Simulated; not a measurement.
# SbF6NaP, PBE: a self-consistent calculation at fixed positions

Program: an electronic-structure code (development build), plane waves with its own PAW datasets. The cell is a crystal's, with a point defect. It was generated, and needn't be a real material.

## Input

Lengths are in Å, energies in eV and positions fractional. Keys for the starting density, mixing and convergence are left out.

```yaml
crystal:
  lattice:
    - [-0.0397, 4.372407, 4.319924]
    - [4.173257, 0.060055, 4.220169]
    - [4.179676, 4.279072, 0.053636]
  atoms:
    - { symbol: Sb, position: [0.995957, 0.047107, 0.997505] }
    - { symbol: F, position: [0.76162, 0.22701, 0.256995] }
    - { symbol: F, position: [0.214148, 0.809004, 0.225347] }
    - { symbol: F, position: [0.200791, 0.794744, 0.769143] }
    - { symbol: F, position: [0.80169, 0.198905, 0.823616] }
    - { symbol: F, position: [0.210018, 0.266746, 0.777612] }
    - { symbol: F, position: [0.797775, 0.739639, 0.250044] }
    - { symbol: Na, position: [0.497361, 0.477029, 0.51313] }
    - { symbol: P, position: [0.725733, 0.703745, 0.76736] }
kpoints:
  mp_grid: { grid: [4, 4, 4], shift: [0.0, 0.5, 0.5] }
magnetization:
  spin_polarized: false
scf:
  occupations: { method: fermi_dirac }
  lower_state_search: "off"
hamiltonian:
  pseudopotentials: { kind: paw }
  xc: pbe
total_charge: -1
basis:
  ecutwfc: 420
```

## Result

- Free energy: -13567.7812 eV per cell, -1507.5312 eV per atom (its zero depends on the PAW datasets)
- Energy extrapolated to zero smearing: -13567.6718 eV per cell
- Valence electrons: 72
- k-points at the start of the run: 32
- Spin: not polarised

Electrons near each atom are the smooth valence density's integral over a sphere (radii in Å: Sb 1.40, F 0.96, Na 1.40, P 1.39). The spheres may overlap, only waves up to 11 Å⁻¹ are summed, and the values aren't ionic charges.

| Atom | Electrons |
|---|---|
| Sb 1 | 15.20 |
| F 2 | 6.80 |
| F 3 | 6.74 |
| F 4 | 6.72 |
| F 5 | 7.02 |
| F 6 | 6.81 |
| F 7 | 6.68 |
| Na 8 | 8.41 |
| P 9 | 4.04 |

Long-wave Fourier components of the smooth valence density, as its integral over the cell times exp(-iG·r), in electrons:

| h k l | d, Å | Re | Im |
|---|---|---|---|
| 1 0 0 | 4.990 | 12.8 | 3.70 |
| 1 1 1 | 4.928 | 9.65 | -7.71 |
| 0 0 1 | 4.848 | 9.64 | 3.50 |
| 0 1 0 | 4.837 | 8.36 | -1.16 |
| 1 0 1 | 4.293 | 29.6 | 0.96 |
| 1 1 0 | 4.241 | 27.5 | -2.73 |
| 0 1 1 | 4.196 | 27.1 | -4.68 |
| 2 1 1 | 3.073 | 8.40 | 4.68 |
| 1 -1 0 | 3.012 | 7.95 | -0.06 |
| 1 0 -1 | 2.999 | 7.14 | -0.41 |
| 1 1 2 | 2.990 | 8.03 | 0.67 |
| 1 2 1 | 2.967 | 4.25 | -2.11 |
| 0 1 -1 | 2.965 | 7.43 | -2.21 |
| 2 0 1 | 2.615 | 2.12 | 1.50 |

This state isn't known to be the ground state.
